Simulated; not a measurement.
# Al2Na6, a composed functional: a self-consistent calculation at fixed positions

Program: an electronic-structure code (development build), plane waves with its own PAW datasets. The cell is a known structure type with other elements put in, at an estimated volume. It was generated, and needn't be a real material.

## Input

Lengths are in Å, energies in eV and positions fractional. Keys for the starting density, mixing and convergence are left out.

```yaml
crystal:
  lattice:
    - [3.170019, 5.490642, 0.0]
    - [-6.340048, 0.0, 0.0]
    - [0.0, 0.0, 5.1028]
  atoms:
    - { symbol: Al, position: [0.6667, 0.3334, 0.25] }
    - { symbol: Al, position: [0.3333, 0.6667, 0.75] }
    - { symbol: Na, position: [0.666, 0.833, 0.25] }
    - { symbol: Na, position: [0.833, 0.666, 0.75] }
    - { symbol: Na, position: [0.167, 0.833, 0.25] }
    - { symbol: Na, position: [0.334, 0.167, 0.75] }
    - { symbol: Na, position: [0.167, 0.334, 0.25] }
    - { symbol: Na, position: [0.833, 0.167, 0.75] }
kpoints:
  mp_grid: { grid: [4, 4, 4], shift: [0.0, 0.0, 0.5] }
magnetization:
  spin_polarized: false
scf:
  occupations: { method: fermi_dirac, width: 0.1204 }
  lower_state_search: "off"
hamiltonian:
  pseudopotentials: { kind: paw }
  xc: { exchange: { b88: 0.88, rpbe: 0.12 }, correlation: pbesol }
basis:
  ecutwfc: 420
```

## Result

- Free energy: -10023.7978 eV per cell, -1252.9747 eV per atom (its zero depends on the PAW datasets)
- Energy extrapolated to zero smearing: -10023.7088 eV per cell
- Valence electrons: 60
- k-points at the start of the run: 14
- Spin: not polarised

Electrons near each atom are the smooth valence density's integral over a sphere (radii in Å: Al 1.40, Na 1.40). The spheres may overlap, only waves up to 11 Å⁻¹ are summed, and the values aren't ionic charges.

| Atom | Electrons |
|---|---|
| Al 1 | 1.85 |
| Al 2 | 1.85 |
| Na 3 | 8.38 |
| Na 4 | 8.38 |
| Na 5 | 8.38 |
| Na 6 | 8.38 |
| Na 7 | 8.38 |
| Na 8 | 8.38 |

Long-wave Fourier components of the smooth valence density, as its integral over the cell times exp(-iG·r), in electrons:

| h k l | d, Å | Re | Im |
|---|---|---|---|
| 1 -1 0 | 5.491 | 5.88 | 0.00 |
| 0 1 0 | 5.491 | 5.88 | 0.00 |
| 1 0 0 | 5.491 | 5.88 | 0.00 |
| 1 -1 1 | 3.738 | 10.7 | 0.00 |
| 1 -1 -1 | 3.738 | -10.7 | 0.00 |
| 0 1 1 | 3.738 | 10.7 | 0.00 |
| 0 1 -1 | 3.738 | -10.7 | 0.00 |
| 1 0 1 | 3.738 | -10.7 | 0.00 |
| 1 0 -1 | 3.738 | 10.7 | 0.00 |
| 1 -2 0 | 3.170 | -12.5 | 0.00 |
| 2 -1 0 | 3.170 | -12.5 | 0.00 |
| 1 1 0 | 3.170 | -12.5 | 0.00 |
| 2 -2 0 | 2.745 | -19.4 | 0.00 |
| 0 2 0 | 2.745 | -19.4 | 0.00 |

This state isn't known to be the ground state.
